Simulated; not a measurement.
# Re4N8, PBE: a self-consistent calculation at fixed positions

Program: an electronic-structure code (development build), plane waves with its own PAW datasets. The cell is disordered. It was generated, and needn't be a real material.

## Input

Lengths are in Å, energies in eV and positions fractional. Keys for the starting density, mixing and convergence are left out.

```yaml
crystal:
  lattice:
    - [4.19799, -0.548017, 0.029946]
    - [-0.077668, 5.466888, -0.529423]
    - [0.602622, 0.00889, 5.29931]
  atoms:
    - { symbol: Re, position: [0.928748, 0.099319, 0.025977] }
    - { symbol: Re, position: [0.119095, 0.584601, 0.925142] }
    - { symbol: Re, position: [0.692542, 0.757026, 0.653709] }
    - { symbol: Re, position: [0.925429, 0.240172, 0.540346] }
    - { symbol: "N", position: [0.677235, 0.732128, 0.139246] }
    - { symbol: "N", position: [0.223883, 0.883624, 0.583612] }
    - { symbol: "N", position: [0.780414, 0.482006, 0.268758] }
    - { symbol: "N", position: [0.311912, 0.622928, 0.391826] }
    - { symbol: "N", position: [0.547938, 0.973305, 0.361342] }
    - { symbol: "N", position: [0.488395, 0.291883, 0.113769] }
    - { symbol: "N", position: [0.372046, 0.94113, 0.085072] }
    - { symbol: "N", position: [0.382429, 0.18007, 0.688005] }
kpoints:
  mp_grid: { grid: [4, 4, 4], shift: [0.5, 0.5, 0.0] }
magnetization:
  spin_polarized: false
scf:
  occupations: { method: fermi_dirac }
  lower_state_search: "off"
hamiltonian:
  pseudopotentials: { kind: paw }
  xc: pbe
basis:
  ecutwfc: 420
```

## Result

- Free energy: -46515.8596 eV per cell, -3876.3216 eV per atom (its zero depends on the PAW datasets)
- Energy extrapolated to zero smearing: -46515.7186 eV per cell
- Valence electrons: 100
- k-points at the start of the run: 32
- Spin: not polarised

Electrons near each atom are the smooth valence density's integral over a sphere (radii in Å: Re 1.40, N 1.02). The spheres may overlap, only waves up to 11 Å⁻¹ are summed, and the values aren't ionic charges.

| Atom | Electrons |
|---|---|
| Re 1 | 13.68 |
| Re 2 | 13.55 |
| Re 3 | 13.63 |
| Re 4 | 13.55 |
| N 5 | 4.74 |
| N 6 | 4.83 |
| N 7 | 4.76 |
| N 8 | 4.59 |
| N 9 | 4.86 |
| N 10 | 4.58 |
| N 11 | 4.75 |
| N 12 | 4.62 |

Long-wave Fourier components of the smooth valence density, as the integral over the cell of the density times exp(-iG·r), in electrons:

| h k l | d, Å | Re | Im |
|---|---|---|---|
| 0 1 0 | 5.419 | 4.94 | 2.88 |
| 0 0 1 | 5.279 | 1.90 | 4.07 |
| 1 0 0 | 4.166 | 7.98 | 7.38 |
| 0 1 -1 | 3.942 | 2.94 | 0.38 |
| 0 1 1 | 3.638 | -5.32 | 0.24 |
| 1 -1 0 | 3.539 | -4.97 | 14.1 |
| 1 0 1 | 3.454 | 8.33 | 0.99 |
| 1 -1 1 | 3.156 | -2.18 | 0.85 |
| 1 0 -1 | 3.113 | 3.17 | -11.0 |
| 1 1 0 | 3.108 | -2.22 | -7.09 |
| 1 -1 -1 | 2.763 | 1.56 | -5.69 |
| 1 1 1 | 2.719 | -0.37 | 5.96 |
| 0 2 0 | 2.709 | -7.66 | -11.3 |
| 1 1 -1 | 2.640 | 4.71 | 16.2 |

This state isn't known to be the ground state.
